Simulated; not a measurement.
# Ru2O4, a composed functional: a self-consistent calculation at fixed positions

Program: an electronic-structure code (development build), plane waves with its own PAW datasets. The cell is strained, with displaced atoms. It was generated, and needn't be a real material.

## Input

Lengths are in Å, energies in eV and positions fractional. Keys for the starting density, mixing and convergence are left out.

```yaml
crystal:
  lattice:
    - [4.511642, 0.026219, -0.0152]
    - [0.025917, 4.619834, -0.002797]
    - [-0.01048, -0.001951, 2.960614]
  atoms:
    - { symbol: Ru, position: [0.978228, 0.9894, 0.960151] }
    - { symbol: Ru, position: [0.541066, 0.49067, 0.522345] }
    - { symbol: O, position: [0.319396, 0.359205, 0.972019] }
    - { symbol: O, position: [0.726446, 0.726378, 0.079196] }
    - { symbol: O, position: [0.818216, 0.178474, 0.488634] }
    - { symbol: O, position: [0.179438, 0.818493, 0.522948] }
kpoints:
  mp_grid: { grid: [4, 4, 6], shift: [0.5, 0.5, 0.5] }
magnetization:
  spin_polarized: false
scf:
  occupations: { method: fermi_dirac, width: 0.059 }
  lower_state_search: "off"
hamiltonian:
  pseudopotentials: { kind: paw }
  xc: { exchange: rpw86, correlation: pbe }
basis:
  ecutwfc: 420
```

## Result

- Free energy: -14129.3177 eV per cell, -2354.8863 eV per atom (its zero depends on the PAW datasets)
- Energy extrapolated to zero smearing: -14129.3035 eV per cell
- Valence electrons: 56
- k-points at the start of the run: 48
- Spin: not polarised

Electrons near each atom are the smooth valence density's integral over a sphere (radii in Å: Ru 1.40, O 0.95). The spheres may overlap, only waves up to 11 Å⁻¹ are summed, and the values aren't ionic charges.

| Atom | Electrons |
|---|---|
| Ru 1 | 16.90 |
| Ru 2 | 16.06 |
| O 3 | 5.78 |
| O 4 | 5.92 |
| O 5 | 5.94 |
| O 6 | 5.82 |

Long-wave Fourier components of the smooth valence density, as the integral over the cell of the density times exp(-iG·r), in electrons:

| h k l | d, Å | Re | Im |
|---|---|---|---|
| 0 1 0 | 4.620 | 0.33 | 1.29 |
| 1 0 0 | 4.511 | 1.71 | 5.24 |
| 1 1 0 | 3.246 | 22.7 | 3.07 |
| 1 -1 0 | 3.209 | 22.6 | -1.31 |
| 0 0 1 | 2.961 | -0.81 | 2.62 |
| 0 1 -1 | 2.494 | 7.77 | 0.59 |
| 0 1 1 | 2.491 | 10.7 | 2.17 |
| 1 0 -1 | 2.483 | 7.16 | -2.05 |
| 1 0 1 | 2.467 | 12.2 | -0.13 |
| 0 2 0 | 2.310 | 5.60 | 4.20 |
| 2 0 0 | 2.256 | 2.71 | 0.06 |
| 1 1 -1 | 2.194 | -9.97 | 0.61 |
| 1 1 1 | 2.181 | -12.2 | 8.72 |
| 1 -1 -1 | 2.180 | 9.95 | 2.04 |

This state isn't known to be the ground state.
